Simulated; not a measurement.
# IBr2Cl, PBE: a self-consistent calculation at fixed positions

Program: an electronic-structure code (development build), plane waves with its own PAW datasets. The system is an isolated atom, molecule or cluster in a periodic box.

## Input

Lengths are in Å, energies in eV and positions fractional. Keys for the starting density, mixing and convergence are left out.

```yaml
crystal:
  lattice:
    - [13.273773, 0.0, 0.0]
    - [0.0, 14.938101, 0.0]
    - [0.0, 0.0, 14.723189]
  atoms:
    - { symbol: I, position: [0.483130071, 0.469029594, 0.464852124] }
    - { symbol: Br, position: [0.421091607, 0.418637671, 0.620362501] }
    - { symbol: Br, position: [0.444351649, 0.625824287, 0.403717537] }
    - { symbol: Cl, position: [0.578908393, 0.374175713, 0.379637499] }
kpoints:
  mp_grid: { grid: [1, 1, 1], shift: [0.0, 0.0, 0.0] }
magnetization:
  spin_polarized: false
scf:
  occupations: { method: fermi_dirac }
  lower_state_search: "off"
hamiltonian:
  pseudopotentials: { kind: paw }
  xc: pbe
basis:
  ecutwfc: 420
```

## Result

- Free energy: -14158.4149 eV per cell, -3539.6037 eV per atom (its zero depends on the PAW datasets)
- Energy extrapolated to zero smearing: -14158.4149 eV per cell
- Valence electrons: 38
- k-points at the start of the run: 1
- Spin: not polarised

Electrons near each atom are the smooth valence density's integral over a sphere (radii in Å: I 1.40, Br 1.40, Cl 1.28). The spheres may overlap, only waves up to 11 Å⁻¹ are summed, and the values aren't ionic charges.

| Atom | Electrons |
|---|---|
| I 1 | 15.05 |
| Br 2 | 6.01 |
| Br 3 | 6.01 |
| Cl 4 | 6.23 |

Long-wave Fourier components of the smooth valence density, as its integral over the cell times exp(-iG·r), in electrons:

| h k l | d, Å | Re | Im |
|---|---|---|---|
| 0 1 0 | 14.938 | -31.6 | -6.50 |
| 0 0 1 | 14.723 | -31.5 | -7.46 |
| 1 0 0 | 13.274 | -34.4 | -4.01 |
| 0 1 1 | 10.486 | 27.5 | 10.3 |
| 0 1 -1 | 10.486 | 25.7 | -0.40 |
| 1 1 0 | 9.922 | 30.8 | 9.31 |
| 1 -1 0 | 9.922 | 26.8 | -1.91 |
| 1 0 1 | 9.859 | 31.3 | 10.4 |
| 1 0 -1 | 9.859 | 26.1 | -3.52 |
| 1 1 1 | 8.228 | -28.7 | -15.8 |
| 1 1 -1 | 8.228 | -23.0 | 0.87 |
| 1 -1 1 | 8.228 | -24.2 | -0.63 |
| 1 -1 -1 | 8.228 | -21.8 | 2.98 |
| 0 2 0 | 7.469 | 17.1 | 11.1 |

This state isn't known to be the ground state.
